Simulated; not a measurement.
# Mn3O8Ag2, r2SCAN: a self-consistent calculation at fixed positions

Program: an electronic-structure code (development build), plane waves with its own PAW datasets. The cell is a known structure type with other elements put in, then strained and with its atoms displaced. It was generated, and needn't be a real material.

## Input

Lengths are in Å, energies in eV and positions fractional. Keys for the starting density, mixing and convergence are left out.

```yaml
crystal:
  lattice:
    - [-0.025653, 5.842278, 0.065408]
    - [5.422366, -2.945003, -0.101066]
    - [1.707963, -0.059629, -4.613032]
  atoms:
    - { symbol: Mn, position: [0.264902, 0.00135, 0.001195] }
    - { symbol: Mn, position: [0.736744, 0.000105, 0.998858] }
    - { symbol: O, position: [0.088239, 0.157338, 0.0984] }
    - { symbol: O, position: [0.916732, 0.838423, 0.899323] }
    - { symbol: Mn, position: [0.994569, 0.9929, 0.51524] }
    - { symbol: O, position: [0.321705, 0.174135, 0.624242] }
    - { symbol: O, position: [0.138518, 0.809792, 0.401] }
    - { symbol: O, position: [0.672376, 0.817723, 0.380863] }
    - { symbol: O, position: [0.877182, 0.187152, 0.614167] }
    - { symbol: Ag, position: [0.717279, 0.434604, 0.345753] }
    - { symbol: Ag, position: [0.279019, 0.55015, 0.663318] }
    - { symbol: O, position: [0.602272, 0.190704, 0.070855] }
    - { symbol: O, position: [0.39627, 0.80693, 0.929989] }
kpoints:
  mp_grid: { grid: [4, 4, 4], shift: [0.5, 0.5, 0.5] }
magnetization:
  spin_polarized: false
scf:
  occupations: { method: fermi_dirac, width: 0.0428 }
  lower_state_search: "off"
hamiltonian:
  pseudopotentials: { kind: paw }
  xc: r2scan
basis:
  ecutwfc: 500
```

## Result

- Free energy: -31460.1726 eV per cell, -2420.0133 eV per atom (its zero depends on the PAW datasets)
- Energy extrapolated to zero smearing: -31460.1261 eV per cell
- Valence electrons: 131
- k-points at the start of the run: 32
- Spin: not polarised

Electrons near each atom are the smooth valence density's integral over a sphere (radii in Å: Mn 1.40, O 0.95, Ag 1.40). The spheres may overlap, only waves up to 11 Å⁻¹ are summed, and the values aren't ionic charges.

| Atom | Electrons |
|---|---|
| Mn 1 | 16.59 |
| Mn 2 | 16.50 |
| O 3 | 5.76 |
| O 4 | 5.80 |
| Mn 5 | 16.37 |
| O 6 | 5.75 |
| O 7 | 5.67 |
| O 8 | 5.71 |
| O 9 | 5.73 |
| Ag 10 | 17.93 |
| Ag 11 | 17.96 |
| O 12 | 5.70 |
| O 13 | 5.69 |

Long-wave Fourier components of the smooth valence density, as its integral over the cell times exp(-iG·r), in electrons:

| h k l | d, Å | Re | Im |
|---|---|---|---|
| 1 -1 0 | 5.057 | 7.63 | 0.03 |
| 1 0 0 | 5.056 | 7.39 | -0.29 |
| 0 1 0 | 5.049 | 26.6 | -0.71 |
| 0 0 1 | 4.590 | -2.31 | 2.19 |
| 0 1 1 | 4.237 | 23.1 | 0.51 |
| 1 -1 -1 | 3.796 | 11.7 | -1.51 |
| 1 0 1 | 3.707 | 12.0 | 1.19 |
| 1 0 -1 | 3.156 | -34.1 | -2.48 |
| 1 -1 1 | 3.105 | -32.4 | 2.41 |
| 1 -2 -1 | 2.925 | -33.8 | 1.10 |
| 2 -1 0 | 2.921 | 15.7 | 0.16 |
| 1 -2 0 | 2.917 | 23.4 | -1.33 |
| 1 1 0 | 2.916 | 23.3 | 0.91 |
| 0 1 -1 | 2.915 | 28.7 | -0.65 |

This state isn't known to be the ground state.
